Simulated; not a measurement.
# F8Sn2Ag2, LDA: a self-consistent calculation at fixed positions

Program: an electronic-structure code (development build), plane waves with its own PAW datasets. The cell is a known structure type with other elements put in, at an estimated volume. It was generated, and needn't be a real material.

## Input

Lengths are in Å, energies in eV and positions fractional. Keys for the starting density, mixing and convergence are left out.

```yaml
crystal:
  lattice:
    - [4.35391, 0.0, 0.0]
    - [2.176955, -6.795445, 0.0]
    - [0.0, 0.0, -5.399587]
  atoms:
    - { symbol: F, position: [0.9321, 0.1358, 0.965] }
    - { symbol: F, position: [0.0679, 0.8642, 0.465] }
    - { symbol: F, position: [0.4812, 0.0376, 0.6635] }
    - { symbol: F, position: [0.5188, 0.9624, 0.1635] }
    - { symbol: F, position: [0.302, 0.396, 0.7573] }
    - { symbol: F, position: [0.698, 0.604, 0.2573] }
    - { symbol: F, position: [0.3291, 0.3418, 0.245] }
    - { symbol: F, position: [0.6709, 0.6582, 0.745] }
    - { symbol: Sn, position: [0.137, 0.726, 0.0] }
    - { symbol: Sn, position: [0.863, 0.274, 0.5] }
    - { symbol: Ag, position: [0.4074, 0.1852, 0.9761] }
    - { symbol: Ag, position: [0.5926, 0.8148, 0.4761] }
kpoints:
  mp_grid: { grid: [4, 3, 4], shift: [0.0, 0.5, 0.5] }
magnetization:
  spin_polarized: false
scf:
  occupations: { method: gaussian, width: 0.0283 }
  lower_state_search: "off"
hamiltonian:
  pseudopotentials: { kind: paw }
  xc: lda
basis:
  ecutwfc: 420
```

## Result

- Free energy: -33017.2435 eV per cell, -2751.4370 eV per atom (its zero depends on the PAW datasets)
- Energy extrapolated to zero smearing: -33017.2425 eV per cell
- Valence electrons: 122
- k-points at the start of the run: 14
- Spin: not polarised

Electrons near each atom are the smooth valence density's integral over a sphere (radii in Å: F 0.96, Sn 1.40, Ag 1.40). The spheres may overlap, only waves up to 11 Å⁻¹ are summed, and the values aren't ionic charges.

| Atom | Electrons |
|---|---|
| F 1 | 6.67 |
| F 2 | 6.67 |
| F 3 | 6.82 |
| F 4 | 6.82 |
| F 5 | 6.73 |
| F 6 | 6.73 |
| F 7 | 6.77 |
| F 8 | 6.77 |
| Sn 9 | 11.77 |
| Sn 10 | 11.77 |
| Ag 11 | 19.47 |
| Ag 12 | 19.47 |

Long-wave Fourier components of the smooth valence density, as its integral over the cell times exp(-iG·r), in electrons:

| h k l | d, Å | Re | Im |
|---|---|---|---|
| 0 1 0 | 6.795 | 13.9 | 0.00 |
| 0 1 1 | 4.228 | 5.84 | -15.9 |
| 0 1 -1 | 4.228 | -5.84 | -15.9 |
| 1 0 0 | 4.146 | -22.7 | 0.00 |
| 1 1 0 | 4.146 | -22.7 | 0.00 |
| 0 2 0 | 3.398 | -28.5 | 0.00 |
| 1 0 1 | 3.289 | 3.07 | -23.0 |
| 1 0 -1 | 3.289 | -3.07 | -23.0 |
| 1 1 1 | 3.289 | -3.07 | 23.0 |
| 1 1 -1 | 3.289 | 3.07 | 23.0 |
| 1 -1 0 | 3.139 | 3.56 | 0.00 |
| 1 2 0 | 3.139 | 3.56 | 0.00 |
| 0 2 1 | 2.876 | 8.66 | -29.3 |
| 0 2 -1 | 2.876 | -8.66 | -29.3 |

This state isn't known to be the ground state.
